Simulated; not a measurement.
# Ba2AgWO6, PBE: a self-consistent calculation at fixed positions

Program: an electronic-structure code (development build), plane waves with its own PAW datasets. The cell is a known structure type with other elements put in, then strained and with its atoms displaced. It was generated, and needn't be a real material.

## Input

Lengths are in Å, energies in eV and positions fractional. Keys for the starting density, mixing and convergence are left out.

```yaml
crystal:
  lattice:
    - [0.043262, 5.83867, 0.142244]
    - [5.587736, 0.043262, -0.01691]
    - [2.828622, 2.830576, -4.323914]
  atoms:
    - { symbol: Ba, position: [0.733045, 0.257786, 0.4919] }
    - { symbol: Ba, position: [0.265449, 0.734983, 0.493625] }
    - { symbol: Ag, position: [0.001516, 0.997079, 0.006636] }
    - { symbol: W, position: [0.478541, 0.485784, 0.010556] }
    - { symbol: O, position: [0.231154, 0.269385, 0.998159] }
    - { symbol: O, position: [0.285879, 0.764671, 0.99074] }
    - { symbol: O, position: [0.765725, 0.728541, 0.008817] }
    - { symbol: O, position: [0.728204, 0.237862, 0.993003] }
    - { symbol: O, position: [0.279241, 0.296163, 0.435224] }
    - { symbol: O, position: [0.722003, 0.723358, 0.558389] }
kpoints:
  mp_grid: { grid: [4, 4, 4], shift: [0.5, 0.5, 0.0] }
magnetization:
  spin_polarized: false
scf:
  occupations: { method: fermi_dirac }
  lower_state_search: "off"
hamiltonian:
  pseudopotentials: { kind: paw }
  xc: pbe
basis:
  ecutwfc: 420
```

## Result

- Free energy: -33284.5604 eV per cell, -3328.4560 eV per atom (its zero depends on the PAW datasets)
- Energy extrapolated to zero smearing: -33284.5422 eV per cell
- Valence electrons: 89
- k-points at the start of the run: 32
- Spin: not polarised

Electrons near each atom are the smooth valence density's integral over a sphere (radii in Å: Ba 1.40, Ag 1.40, W 1.40, O 0.95). The spheres may overlap, only waves up to 11 Å⁻¹ are summed, and the values aren't ionic charges.

| Atom | Electrons |
|---|---|
| Ba 1 | 7.39 |
| Ba 2 | 7.39 |
| Ag 3 | 18.40 |
| W 4 | 13.20 |
| O 5 | 5.73 |
| O 6 | 5.73 |
| O 7 | 5.64 |
| O 8 | 5.68 |
| O 9 | 5.74 |
| O 10 | 5.67 |

Long-wave Fourier components of the smooth valence density, as its integral over the cell times exp(-iG·r), in electrons:

| h k l | d, Å | Re | Im |
|---|---|---|---|
| 1 0 0 | 4.971 | 1.56 | -1.32 |
| 1 0 1 | 4.748 | 4.32 | -1.47 |
| 0 1 1 | 4.726 | 4.47 | -0.42 |
| 0 1 0 | 4.697 | 1.78 | -0.41 |
| 0 0 1 | 4.383 | 25.0 | -1.68 |
| 1 1 1 | 4.066 | 23.5 | -0.23 |
| 1 -1 0 | 4.004 | 23.8 | 1.19 |
| 1 1 0 | 3.026 | 17.9 | 1.85 |
| 1 -1 -1 | 3.015 | 17.8 | 1.22 |
| 1 1 2 | 2.938 | 17.1 | 1.40 |
| 2 0 1 | 2.916 | 17.5 | 1.45 |
| 1 -1 1 | 2.901 | 17.1 | -1.73 |
| 0 2 1 | 2.794 | 16.1 | 0.10 |
| 1 0 -1 | 2.666 | 9.42 | -0.89 |

This state isn't known to be the ground state.
